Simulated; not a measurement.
# Sr2B2O6Mg, LDA: a self-consistent calculation at fixed positions

Program: an electronic-structure code (development build), plane waves with its own PAW datasets. The cell is a slab in vacuum. It was generated, and needn't be a real material.

## Input

Lengths are in Å, energies in eV and positions fractional. Keys for the starting density, mixing and convergence are left out.

```yaml
crystal:
  lattice:
    - [6.195964, 0.0, 0.0]
    - [-2.245525, 4.794337, 0.0]
    - [0.0, 0.0, 21.52710123]
  atoms:
    - { symbol: Sr, position: [0.650246, 0.270586, 0.42045086] }
    - { symbol: Sr, position: [0.181317, 0.027653, 0.5331784] }
    - { symbol: B, position: [0.163154, 0.522697, 0.45844288] }
    - { symbol: B, position: [0.661316, 0.768259, 0.49685689] }
    - { symbol: O, position: [0.095865, 0.485906, 0.51978756] }
    - { symbol: O, position: [0.195149, 0.313556, 0.42882334] }
    - { symbol: O, position: [0.197898, 0.763161, 0.42799121] }
    - { symbol: O, position: [0.730075, 0.802727, 0.4342868] }
    - { symbol: O, position: [0.634151, 0.53223, 0.52589587] }
    - { symbol: O, position: [0.636545, 0.972177, 0.52632848] }
    - { symbol: Mg, position: [0.804994, 0.336611, 0.57954914] }
kpoints:
  mp_grid: { grid: [3, 4, 1], shift: [0.0, 0.0, 0.0] }
magnetization:
  spin_polarized: false
scf:
  occupations: { method: fermi_dirac }
hamiltonian:
  pseudopotentials: { kind: paw }
  xc: lda
basis:
  ecutwfc: 420
```

## Result

- Free energy: -12429.1768 eV per cell, -1129.9252 eV per atom (its zero depends on the PAW datasets)
- Energy extrapolated to zero smearing: -12429.0997 eV per cell
- Valence electrons: 72
- k-points at the start of the run: 7
- Spin: not polarised

Electrons near each atom are the smooth valence density's integral over a sphere (radii in Å: Sr 1.40, B 1.15, O 0.95, Mg 1.40). The spheres may overlap, only waves up to 11 Å⁻¹ are summed, and the values aren't ionic charges.

| Atom | Electrons |
|---|---|
| Sr 1 | 7.93 |
| Sr 2 | 7.97 |
| B 3 | 5.51 |
| B 4 | 5.70 |
| O 5 | 5.82 |
| O 6 | 5.72 |
| O 7 | 5.72 |
| O 8 | 5.72 |
| O 9 | 5.83 |
| O 10 | 5.86 |
| Mg 11 | 9.07 |

Long-wave Fourier components of the smooth valence density, as its integral over the cell times exp(-iG·r), in electrons:

| h k l | d, Å | Re | Im |
|---|---|---|---|
| 0 0 1 | 21.527 | -66.6 | -3.78 |
| 0 0 2 | 10.764 | 52.2 | 6.06 |
| 0 0 3 | 7.176 | -32.5 | -5.74 |
| 1 0 0 | 5.611 | 1.91 | 7.44 |
| 1 0 1 | 5.430 | -5.27 | -4.75 |
| 1 0 -1 | 5.430 | 1.87 | -8.16 |
| 0 0 4 | 5.382 | 12.5 | 2.57 |
| 1 0 2 | 4.976 | 7.37 | 1.08 |
| 1 0 -2 | 4.976 | -5.15 | 6.64 |
| 0 1 0 | 4.794 | -5.48 | -5.39 |
| 1 -1 0 | 4.782 | -7.43 | -0.15 |
| 0 1 1 | 4.680 | 7.46 | 3.73 |
| 0 1 -1 | 4.680 | 2.30 | 4.73 |
| 1 -1 1 | 4.668 | 7.24 | -2.59 |

This state isn't known to be the ground state.
